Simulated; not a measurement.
# Te2Rh2, a composed functional: a self-consistent calculation at fixed positions

Program: an electronic-structure code (development build), plane waves with its own PAW datasets. The cell is a known structure type with other elements put in, at an estimated volume. It was generated, and needn't be a real material.

## Input

Lengths are in Å, energies in eV and positions fractional. Keys for the starting density, mixing and convergence are left out.

```yaml
crystal:
  lattice:
    - [2.00980119, 3.48107707, 0.0]
    - [-2.00980119, 3.48107707, 0.0]
    - [0.0, 0.0, 5.44653459]
  atoms:
    - { symbol: Te, position: [0.3333, 0.3334, 0.25] }
    - { symbol: Te, position: [0.6666, 0.6667, 0.75] }
    - { symbol: Rh, position: [0.0, 0.0, 0.0] }
    - { symbol: Rh, position: [0.0, 0.0, 0.5] }
kpoints:
  mp_grid: { grid: [5, 5, 4], shift: [0.0, 0.0, 0.0] }
magnetization:
  spin_polarized: false
scf:
  occupations: { method: fermi_dirac }
  lower_state_search: "off"
hamiltonian:
  pseudopotentials: { kind: paw }
  xc:
    exchange: { pbe: { weight: 1.0, kappa: 1.277, mu: 0.2034 } }
    correlation: pbesol
basis:
  ecutwfc: 420
```

## Result

- Free energy: -26772.0723 eV per cell, -6693.0181 eV per atom (its zero depends on the PAW datasets)
- Energy extrapolated to zero smearing: -26772.0183 eV per cell
- Valence electrons: 66
- k-points at the start of the run: 27
- Spin: not polarised

Electrons near each atom are the smooth valence density's integral over a sphere (radii in Å: Te 1.40, Rh 1.40). The spheres may overlap, only waves up to 11 Å⁻¹ are summed, and the values aren't ionic charges.

| Atom | Electrons |
|---|---|
| Te 1 | 14.26 |
| Te 2 | 14.26 |
| Rh 3 | 16.52 |
| Rh 4 | 16.52 |

Long-wave Fourier components of the smooth valence density, as its integral over the cell times exp(-iG·r), in electrons:

| h k l | d, Å | Re | Im |
|---|---|---|---|
| 0 1 0 | 3.481 | 13.5 | 0.00 |
| 1 0 0 | 3.481 | 13.5 | 0.00 |
| 1 1 0 | 3.481 | 13.5 | 0.00 |
| 0 1 1 | 2.933 | -15.9 | 0.00 |
| 0 1 -1 | 2.933 | 15.9 | 0.00 |
| 1 0 1 | 2.933 | -15.9 | 0.00 |
| 1 0 -1 | 2.933 | 15.9 | 0.00 |
| 1 1 1 | 2.933 | 15.9 | 0.00 |
| 1 1 -1 | 2.933 | -15.9 | 0.00 |
| 0 0 2 | 2.723 | 2.68 | 0.00 |
| 0 1 2 | 2.145 | 21.4 | 0.00 |
| 0 1 -2 | 2.145 | 21.4 | 0.00 |
| 1 0 2 | 2.145 | 21.4 | 0.00 |
| 1 0 -2 | 2.145 | 21.4 | 0.00 |

This state isn't known to be the ground state.
